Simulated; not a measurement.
# B3NaBa4N6, PBE: a self-consistent calculation at fixed positions

Program: an electronic-structure code (development build), plane waves with its own PAW datasets. The cell is strained, with displaced atoms. It was generated, and needn't be a real material.

## Input

Lengths are in Å, energies in eV and positions fractional. Keys for the starting density, mixing and convergence are left out.

```yaml
crystal:
  lattice:
    - [-3.948428, 3.986247, 3.93927]
    - [3.965538, -3.974749, 3.944882]
    - [3.974725, 4.001046, -3.927771]
  atoms:
    - { symbol: B, position: [0.998041, 0.493898, 0.508057] }
    - { symbol: B, position: [0.507803, 0.99718, 0.513738] }
    - { symbol: B, position: [0.487407, 0.498328, 0.987918] }
    - { symbol: Na, position: [0.018288, 0.000776, 0.001784] }
    - { symbol: Ba, position: [0.479479, 0.481247, 0.499963] }
    - { symbol: Ba, position: [0.516529, 0.013134, 0.00236] }
    - { symbol: Ba, position: [0.020413, 0.021352, 0.525373] }
    - { symbol: Ba, position: [0.988955, 0.501179, 0.004898] }
    - { symbol: "N", position: [0.996067, 0.341013, 0.335996] }
    - { symbol: "N", position: [0.32252, 0.00958, 0.346515] }
    - { symbol: "N", position: [0.001133, 0.684689, 0.671416] }
    - { symbol: "N", position: [0.671461, 0.025154, 0.687094] }
    - { symbol: "N", position: [0.324386, 0.324848, 0.999982] }
    - { symbol: "N", position: [0.654769, 0.653754, 0.008269] }
kpoints:
  mp_grid: { grid: [3, 3, 3], shift: [0.0, 0.5, 0.5] }
magnetization:
  spin_polarized: false
scf:
  occupations: { method: fermi_dirac }
  lower_state_search: "off"
hamiltonian:
  pseudopotentials: { kind: paw }
  xc: pbe
basis:
  ecutwfc: 420
```

## Result

- Free energy: -28068.3969 eV per cell, -2004.8855 eV per atom (its zero depends on the PAW datasets)
- Energy extrapolated to zero smearing: -28068.3969 eV per cell
- Valence electrons: 88
- k-points at the start of the run: 14
- Spin: not polarised

Electrons near each atom are the smooth valence density's integral over a sphere (radii in Å: B 1.15, Na 1.40, Ba 1.40, N 1.02). The spheres may overlap, only waves up to 11 Å⁻¹ are summed, and the values aren't ionic charges.

| Atom | Electrons |
|---|---|
| B 1 | 4.42 |
| B 2 | 4.40 |
| B 3 | 4.87 |
| Na 4 | 8.33 |
| Ba 5 | 7.39 |
| Ba 6 | 7.39 |
| Ba 7 | 7.41 |
| Ba 8 | 7.39 |
| N 9 | 5.14 |
| N 10 | 4.93 |
| N 11 | 4.97 |
| N 12 | 5.19 |
| N 13 | 5.03 |
| N 14 | 5.24 |

Long-wave Fourier components of the smooth valence density, as the integral over the cell of the density times exp(-iG·r), in electrons:

| h k l | d, Å | Re | Im |
|---|---|---|---|
| 0 0 1 | 5.650 | 6.14 | 1.54 |
| 1 0 0 | 5.619 | 6.10 | -1.91 |
| 1 -1 0 | 5.613 | 5.97 | -1.87 |
| 0 1 0 | 5.607 | 5.84 | -3.38 |
| 0 1 -1 | 5.603 | 5.13 | -0.82 |
| 1 0 -1 | 5.583 | 5.20 | 1.62 |
| 1 -1 1 | 3.994 | 4.45 | -0.10 |
| 1 -1 -1 | 3.970 | 4.40 | -0.42 |
| 1 1 -1 | 3.942 | 5.31 | -1.72 |
| 1 0 1 | 3.263 | -6.17 | 1.28 |
| 0 1 1 | 3.254 | -5.52 | 2.29 |
| 0 1 -2 | 3.252 | -6.56 | -0.46 |
| 2 -1 0 | 3.244 | -6.46 | -5.17 |
| 1 -2 1 | 3.243 | -5.86 | -2.00 |

This state isn't known to be the ground state.
